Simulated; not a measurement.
# NdMn2Si2, a composed functional +U: a self-consistent calculation at fixed positions

Program: an electronic-structure code (development build), plane waves with its own PAW datasets. The cell is a crystal's, with a point defect. It was generated, and needn't be a real material.

## Input

Lengths are in Å, energies in eV and positions fractional. Keys for the starting density, mixing and convergence are left out.

```yaml
crystal:
  lattice:
    - [-0.049451, 4.242238, 0.071682]
    - [3.974931, -0.049451, -0.115908]
    - [2.114804, 2.002351, -5.328043]
  atoms:
    - { symbol: Nd, position: [0.991379, 0.989234, 0.003398], spin: 3.0 }
    - { symbol: Mn, position: [0.744055, 0.236434, 0.508785], spin: 4.5 }
    - { symbol: Mn, position: [0.240319, 0.737074, 0.499803], spin: -4.5 }
    - { symbol: Si, position: [0.389197, 0.376845, 0.239204] }
    - { symbol: Si, position: [0.627183, 0.618796, 0.75791] }
kpoints:
  mp_grid: { grid: [5, 5, 4], shift: [0.0, 0.0, 0.0] }
magnetization:
  spin_polarized: true
scf:
  occupations: { method: methfessel_paxton, width: 0.1015 }
hamiltonian:
  pseudopotentials: { kind: paw }
  xc: { exchange: r2scan, correlation: pbesol }
  hubbard:
    sites: [{ species: Nd, l: f, u_eff: 6.93 }]
    projectors: all-electron-ortho-atomic
basis:
  ecutwfc: 500
```

## Result

- Free energy: -16456.4693 eV per cell, -3291.2939 eV per atom (its zero depends on the PAW datasets)
- Energy extrapolated to zero smearing: -16456.4694 eV per cell
- Valence electrons: 52
- k-points at the start of the run: 51
- Spin: collinear
- Total spin moment of the cell: about 3.2 μB

Electrons near each atom are the smooth valence density's integral over a sphere (radii in Å: Nd 1.40, Mn 1.40, Si 1.40). The spheres may overlap, only waves up to 11 Å⁻¹ are summed, and the values aren't ionic charges. The spin moments are the program's own, from other spheres that don't overlap.

| Atom | Electrons | Spin moment, μB |
|---|---|---|
| Nd 1 | 11.44 | 3.06 |
| Mn 2 | 14.49 | 3.35 |
| Mn 3 | 14.47 | -3.38 |
| Si 4 | 3.64 | 0.00 |
| Si 5 | 3.69 | -0.02 |

Eigenvalues of the Hubbard occupation matrices (spin up; spin down):

- Nd 1 4f: 0.01 0.01 0.01 0.01 0.99 0.99 0.99; 0.00 0.00 0.00 0.00 0.01 0.01 0.01

Long-wave Fourier components of the smooth valence density, as its integral over the cell times exp(-iG·r), in electrons:

| h k l | d, Å | Re | Im |
|---|---|---|---|
| 0 0 1 | 5.297 | -15.4 | 0.49 |
| 1 0 0 | 3.982 | 5.99 | 0.64 |
| 1 0 1 | 3.891 | 4.74 | 0.39 |
| 0 1 1 | 3.789 | 6.19 | 0.35 |
| 0 1 0 | 3.649 | 5.53 | 0.52 |
| 1 -1 0 | 2.931 | -12.2 | 0.48 |
| 1 1 1 | 2.865 | -12.1 | -1.60 |
| 1 0 -1 | 2.759 | 7.27 | 0.38 |
| 0 1 2 | 2.717 | 5.68 | 0.13 |
| 1 0 2 | 2.670 | 7.86 | 0.02 |
| 0 0 2 | 2.648 | 22.8 | -1.30 |
| 1 -1 -1 | 2.639 | 24.6 | -0.10 |
| 0 1 -1 | 2.567 | 5.38 | 0.39 |
| 1 1 2 | 2.540 | 23.5 | 1.85 |

This state isn't known to be the ground state. An open f shell has many self-consistent states, and a run often ends in a higher one.
